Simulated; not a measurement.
# O12Pb4Te2Mg2, PBE: a self-consistent calculation at fixed positions

Program: an electronic-structure code (development build), plane waves with its own PAW datasets. The cell is a slab in vacuum. It was generated, and needn't be a real material.

## Input

Lengths are in Å, energies in eV and positions fractional. Keys for the starting density, mixing and convergence are left out.

```yaml
crystal:
  lattice:
    - [5.599447, 0.0, 0.0]
    - [2.877792, 4.883699, 0.0]
    - [0.0, 0.0, 21.727191]
  atoms:
    - { symbol: O, position: [0.793326, 0.300218, 0.027474] }
    - { symbol: O, position: [0.080045, 0.645508, 0.237933] }
    - { symbol: O, position: [0.319848, 0.794385, 0.027159] }
    - { symbol: O, position: [0.613052, 0.101421, 0.235469] }
    - { symbol: O, position: [0.451595, 0.976653, 0.12953] }
    - { symbol: O, position: [0.777338, 0.278062, 0.336218] }
    - { symbol: O, position: [0.946622, 0.485611, 0.130704] }
    - { symbol: O, position: [0.273359, 0.791401, 0.342054] }
    - { symbol: O, position: [0.450936, 0.474775, 0.137848] }
    - { symbol: O, position: [0.768606, 0.846109, 0.345228] }
    - { symbol: O, position: [0.797113, 0.763188, 0.028397] }
    - { symbol: O, position: [0.096683, 0.149064, 0.241374] }
    - { symbol: Pb, position: [0.299745, 0.281177, 0.023236] }
    - { symbol: Pb, position: [0.62664, 0.618291, 0.229286] }
    - { symbol: Pb, position: [0.947795, 0.933315, 0.129043] }
    - { symbol: Pb, position: [0.315021, 0.251293, 0.34265] }
    - { symbol: Te, position: [0.627578, 0.625134, 0.077818] }
    - { symbol: Te, position: [0.918411, 0.990458, 0.287606] }
    - { symbol: Mg, position: [0.253611, 0.297125, 0.190192] }
    - { symbol: Mg, position: [0.618524, 0.614392, 0.388272] }
kpoints:
  mp_grid: { grid: [4, 4, 1], shift: [0.5, 0.5, 0.0] }
magnetization:
  spin_polarized: false
scf:
  occupations: { method: fermi_dirac }
  lower_state_search: "off"
hamiltonian:
  pseudopotentials: { kind: paw }
  xc: pbe
basis:
  ecutwfc: 420
```

## Result

- Free energy: -72234.0236 eV per cell, -3611.7012 eV per atom (its zero depends on the PAW datasets)
- Energy extrapolated to zero smearing: -72233.9304 eV per cell
- Valence electrons: 180
- k-points at the start of the run: 8
- Spin: not polarised

Electrons near each atom are the smooth valence density's integral over a sphere (radii in Å: O 0.95, Pb 1.40, Te 1.40, Mg 1.40). The spheres may overlap, only waves up to 11 Å⁻¹ are summed, and the values aren't ionic charges.

| Atom | Electrons |
|---|---|
| O 1 | 5.60 |
| O 2 | 5.70 |
| O 3 | 5.66 |
| O 4 | 5.78 |
| O 5 | 5.67 |
| O 6 | 5.89 |
| O 7 | 5.76 |
| O 8 | 5.65 |
| O 9 | 5.65 |
| O 10 | 5.75 |
| O 11 | 5.69 |
| O 12 | 5.77 |
| Pb 13 | 11.68 |
| Pb 14 | 11.83 |
| Pb 15 | 11.80 |
| Pb 16 | 11.80 |
| Te 17 | 15.41 |
| Te 18 | 15.58 |
| Mg 19 | 10.16 |
| Mg 20 | 9.27 |

Long-wave Fourier components of the smooth valence density, as its integral over the cell times exp(-iG·r), in electrons:

| h k l | d, Å | Re | Im |
|---|---|---|---|
| 0 0 1 | 21.727 | 45.1 | -125 |
| 0 0 2 | 10.864 | -26.3 | -21.1 |
| 0 0 3 | 7.242 | 30.9 | -15.8 |
| 0 0 4 | 5.432 | -3.25 | -33.8 |
| 1 1 0 | 4.891 | -4.74 | -7.23 |
| 0 1 0 | 4.884 | -2.59 | 3.81 |
| 1 0 0 | 4.824 | -7.43 | 10.7 |
| 1 1 1 | 4.772 | -8.43 | -4.50 |
| 1 1 -1 | 4.772 | -7.22 | -4.30 |
| 0 1 1 | 4.765 | -6.37 | -1.37 |
| 0 1 -1 | 4.765 | -9.54 | 5.63 |
| 1 0 1 | 4.710 | 4.95 | -0.69 |
| 1 0 -1 | 4.710 | -11.7 | -0.34 |
| 1 1 2 | 4.460 | -9.65 | -5.04 |

This state isn't known to be the ground state.
